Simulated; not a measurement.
# Cs2MoCl6, r2SCAN: a self-consistent calculation at fixed positions

Program: an electronic-structure code (development build), plane waves with its own PAW datasets. The cell is strained, with displaced atoms. It was generated, and needn't be a real material.

## Input

Lengths are in Å, energies in eV and positions fractional. Keys for the starting density, mixing and convergence are left out.

```yaml
crystal:
  lattice:
    - [-0.065607, 5.183895, 5.28036]
    - [4.97237, 0.164258, 5.050494]
    - [5.171594, 5.153253, -0.034966]
  atoms:
    - { symbol: Cs, position: [0.241106, 0.260878, 0.252763] }
    - { symbol: Cs, position: [0.75168, 0.762433, 0.741953] }
    - { symbol: Mo, position: [0.004069, 0.004613, 0.992061] }
    - { symbol: Cl, position: [0.223586, 0.769784, 0.23711] }
    - { symbol: Cl, position: [0.239281, 0.758649, 0.774789] }
    - { symbol: Cl, position: [0.771337, 0.234435, 0.756822] }
    - { symbol: Cl, position: [0.77069, 0.237039, 0.231743] }
    - { symbol: Cl, position: [0.23253, 0.231012, 0.759236] }
    - { symbol: Cl, position: [0.76863, 0.76291, 0.236407] }
kpoints:
  mp_grid: { grid: [3, 3, 3], shift: [0.0, 0.0, 0.5] }
magnetization:
  spin_polarized: false
scf:
  occupations: { method: fermi_dirac }
  lower_state_search: "off"
hamiltonian:
  pseudopotentials: { kind: paw }
  xc: r2scan
basis:
  ecutwfc: 500
```

## Result

- Free energy: -22855.5873 eV per cell, -2539.5097 eV per atom (its zero depends on the PAW datasets)
- Energy extrapolated to zero smearing: -22855.4179 eV per cell
- Valence electrons: 74
- k-points at the start of the run: 14
- Spin: not polarised

Electrons near each atom are the smooth valence density's integral over a sphere (radii in Å: Cs 1.40, Mo 1.40, Cl 1.28). The spheres may overlap, only waves up to 11 Å⁻¹ are summed, and the values aren't ionic charges.

| Atom | Electrons |
|---|---|
| Cs 1 | 6.69 |
| Cs 2 | 6.68 |
| Mo 3 | 12.53 |
| Cl 4 | 6.26 |
| Cl 5 | 6.26 |
| Cl 6 | 6.25 |
| Cl 7 | 6.24 |
| Cl 8 | 6.26 |
| Cl 9 | 6.23 |

Long-wave Fourier components of the smooth valence density, as the integral over the cell of the density times exp(-iG·r), in electrons:

| h k l | d, Å | Re | Im |
|---|---|---|---|
| 1 0 0 | 6.037 | 16.4 | -0.26 |
| 0 0 1 | 5.992 | 14.3 | 0.51 |
| 1 1 1 | 5.939 | 15.6 | 0.00 |
| 0 1 0 | 5.689 | 14.7 | -0.29 |
| 1 1 0 | 5.175 | 10.5 | -0.34 |
| 0 1 1 | 5.098 | 10.5 | 1.40 |
| 1 0 1 | 5.082 | 10.5 | -1.04 |
| 1 0 -1 | 3.731 | 8.89 | -0.43 |
| 2 1 1 | 3.699 | 9.06 | -1.55 |
| 1 1 2 | 3.650 | 8.74 | 0.79 |
| 0 1 -1 | 3.557 | 8.29 | -0.90 |
| 1 -1 0 | 3.550 | 8.51 | 0.73 |
| 1 2 1 | 3.541 | 8.41 | -1.27 |
| 2 1 0 | 3.184 | 7.43 | -0.70 |

This state isn't known to be the ground state.
